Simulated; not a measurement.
# Sr2F12Pb2, LDA: a self-consistent calculation at fixed positions

Program: an electronic-structure code (development build), plane waves with its own PAW datasets. The cell is strained, with displaced atoms. It was generated, and needn't be a real material.

## Input

Lengths are in Å, energies in eV and positions fractional. Keys for the starting density, mixing and convergence are left out.

```yaml
crystal:
  lattice:
    - [5.053533, -0.003061, -0.012366]
    - [-0.003061, 5.038791, -0.001998]
    - [-0.021267, -0.003436, 8.67126]
  atoms:
    - { symbol: Sr, position: [0.00231, 0.984042, 0.99641] }
    - { symbol: Sr, position: [0.995276, 0.040564, 0.489801] }
    - { symbol: F, position: [0.195681, 0.212371, 0.246946] }
    - { symbol: F, position: [0.811764, 0.188919, 0.774069] }
    - { symbol: F, position: [0.813307, 0.814497, 0.234144] }
    - { symbol: F, position: [0.206331, 0.829371, 0.755865] }
    - { symbol: F, position: [0.80557, 0.792265, 0.749985] }
    - { symbol: F, position: [0.192934, 0.81437, 0.267045] }
    - { symbol: F, position: [0.170096, 0.237101, 0.751314] }
    - { symbol: F, position: [0.804912, 0.216456, 0.262553] }
    - { symbol: F, position: [0.019188, 0.532064, 0.489282] }
    - { symbol: F, position: [0.453033, 0.997295, 0.993315] }
    - { symbol: F, position: [0.509552, 0.506829, 0.001911] }
    - { symbol: F, position: [0.500037, 0.485707, 0.504077] }
    - { symbol: Pb, position: [0.50552, 0.504389, 0.251818] }
    - { symbol: Pb, position: [0.481227, 0.497843, 0.745294] }
kpoints:
  mp_grid: { grid: [4, 4, 2], shift: [0.5, 0.0, 0.0] }
magnetization:
  spin_polarized: false
scf:
  occupations: { method: fermi_dirac, width: 0.0278 }
  lower_state_search: "off"
hamiltonian:
  pseudopotentials: { kind: paw }
  xc: lda
basis:
  ecutwfc: 420
```

## Result

- Free energy: -39620.0090 eV per cell, -2476.2506 eV per atom (its zero depends on the PAW datasets)
- Energy extrapolated to zero smearing: -39620.0036 eV per cell
- Valence electrons: 132
- k-points at the start of the run: 16
- Spin: not polarised

Electrons near each atom are the smooth valence density's integral over a sphere (radii in Å: Sr 1.40, F 0.96, Pb 1.40). The spheres may overlap, only waves up to 11 Å⁻¹ are summed, and the values aren't ionic charges.

| Atom | Electrons |
|---|---|
| Sr 1 | 8.10 |
| Sr 2 | 8.04 |
| F 3 | 6.67 |
| F 4 | 6.65 |
| F 5 | 6.66 |
| F 6 | 6.66 |
| F 7 | 6.63 |
| F 8 | 6.65 |
| F 9 | 6.68 |
| F 10 | 6.69 |
| F 11 | 6.65 |
| F 12 | 6.65 |
| F 13 | 6.66 |
| F 14 | 6.69 |
| Pb 15 | 11.98 |
| Pb 16 | 12.02 |

Long-wave Fourier components of the smooth valence density, as its integral over the cell times exp(-iG·r), in electrons:

| h k l | d, Å | Re | Im |
|---|---|---|---|
| 0 0 1 | 8.671 | 0.43 | -0.43 |
| 1 0 0 | 5.053 | -0.83 | -3.01 |
| 0 1 0 | 5.039 | -4.22 | -0.95 |
| 1 0 -1 | 4.375 | -13.3 | 0.87 |
| 0 1 -1 | 4.358 | 13.8 | 1.42 |
| 1 0 1 | 4.357 | -10.7 | -0.32 |
| 0 1 1 | 4.355 | 13.9 | 1.65 |
| 0 0 2 | 4.336 | -31.0 | 4.98 |
| 1 -1 0 | 3.570 | 33.1 | 0.53 |
| 1 1 0 | 3.566 | 32.8 | -1.40 |
| 1 -1 -1 | 3.305 | 3.67 | -2.43 |
| 1 1 -1 | 3.303 | -0.37 | -1.97 |
| 1 0 -2 | 3.299 | -1.21 | -4.01 |
| 1 -1 1 | 3.298 | -1.89 | -1.80 |

This state isn't known to be the ground state.
